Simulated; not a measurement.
# H8Cl2N4ZnSi, a composed functional: a self-consistent calculation at fixed positions

Program: an electronic-structure code (development build), plane waves with its own PAW datasets. The cell is a crystal's, with a point defect. It was generated, and needn't be a real material.

## Input

Lengths are in Å, energies in eV and positions fractional. Keys for the starting density, mixing and convergence are left out.

```yaml
crystal:
  lattice:
    - [4.936524, 4.16528, 0.139922]
    - [4.793237, -4.002635, -0.100315]
    - [1.17924, -0.100696, -4.191466]
  atoms:
    - { symbol: H, position: [0.328736, 0.990753, 0.461246] }
    - { symbol: H, position: [0.991903, 0.663454, 0.53907] }
    - { symbol: H, position: [0.656192, 0.984939, 0.542775] }
    - { symbol: H, position: [0.991609, 0.301261, 0.466741] }
    - { symbol: Cl, position: [0.269025, 0.300629, 0.006888] }
    - { symbol: Cl, position: [0.708616, 0.708687, 0.00059] }
    - { symbol: "N", position: [0.223206, 0.85434, 0.637378] }
    - { symbol: "N", position: [0.140347, 0.769929, 0.365915] }
    - { symbol: "N", position: [0.745067, 0.1529, 0.383163] }
    - { symbol: "N", position: [0.862087, 0.239327, 0.614277] }
    - { symbol: H, position: [0.392112, 0.72004, 0.68648] }
    - { symbol: H, position: [0.27256, 0.610653, 0.333645] }
    - { symbol: H, position: [0.615803, 0.25223, 0.32574] }
    - { symbol: H, position: [0.731741, 0.382662, 0.660503] }
    - { symbol: Zn, position: [0.012903, 0.00316, 0.007716] }
    - { symbol: Si, position: [0.628107, 0.745878, 0.517775] }
kpoints:
  mp_grid: { grid: [3, 3, 4], shift: [0.5, 0.5, 0.5] }
magnetization:
  spin_polarized: false
scf:
  occupations: { method: fermi_dirac }
  lower_state_search: "off"
hamiltonian:
  pseudopotentials: { kind: paw }
  xc: { exchange: { rpw86: 0.66, pbe: 0.34 }, correlation: vwn5 }
total_charge: 2
basis:
  ecutwfc: 420
```

## Result

- Free energy: -7956.9441 eV per cell, -497.3090 eV per atom (its zero depends on the PAW datasets)
- Energy extrapolated to zero smearing: -7956.9311 eV per cell
- Valence electrons: 56
- k-points at the start of the run: 18
- Spin: not polarised

Electrons near each atom are the smooth valence density's integral over a sphere (radii in Å: H 0.66, Cl 1.28, N 1.02, Zn 1.40, Si 1.40). The spheres may overlap, only waves up to 11 Å⁻¹ are summed, and the values aren't ionic charges.

| Atom | Electrons |
|---|---|
| H 1 | 0.68 |
| H 2 | 0.63 |
| H 3 | 0.77 |
| H 4 | 0.91 |
| Cl 5 | 6.07 |
| Cl 6 | 6.28 |
| N 7 | 4.83 |
| N 8 | 4.87 |
| N 9 | 5.02 |
| N 10 | 5.09 |
| H 11 | 0.76 |
| H 12 | 0.66 |
| H 13 | 1.02 |
| H 14 | 0.77 |
| Zn 15 | 11.04 |
| Si 16 | 3.36 |

Long-wave Fourier components of the smooth valence density, as its integral over the cell times exp(-iG·r), in electrons:

| h k l | d, Å | Re | Im |
|---|---|---|---|
| 1 0 0 | 6.304 | 12.3 | 0.82 |
| 0 1 0 | 6.008 | 13.0 | 2.16 |
| 1 1 0 | 4.684 | 13.8 | -2.60 |
| 0 0 1 | 4.191 | 2.51 | -0.32 |
| 1 -1 0 | 4.077 | 5.92 | 1.02 |
| 0 1 1 | 3.847 | 2.71 | -1.50 |
| 1 0 1 | 3.732 | 5.12 | -3.11 |
| 1 1 1 | 3.648 | 1.03 | -0.47 |
| 1 0 -1 | 3.290 | 4.16 | -2.15 |
| 2 0 0 | 3.152 | -6.65 | -4.69 |
| 0 1 -1 | 3.136 | 3.13 | -0.19 |
| 1 -1 -1 | 3.011 | 23.4 | -0.35 |
| 0 2 0 | 3.004 | -7.50 | 0.24 |
| 2 1 0 | 2.965 | 15.3 | -1.97 |

This state isn't known to be the ground state.
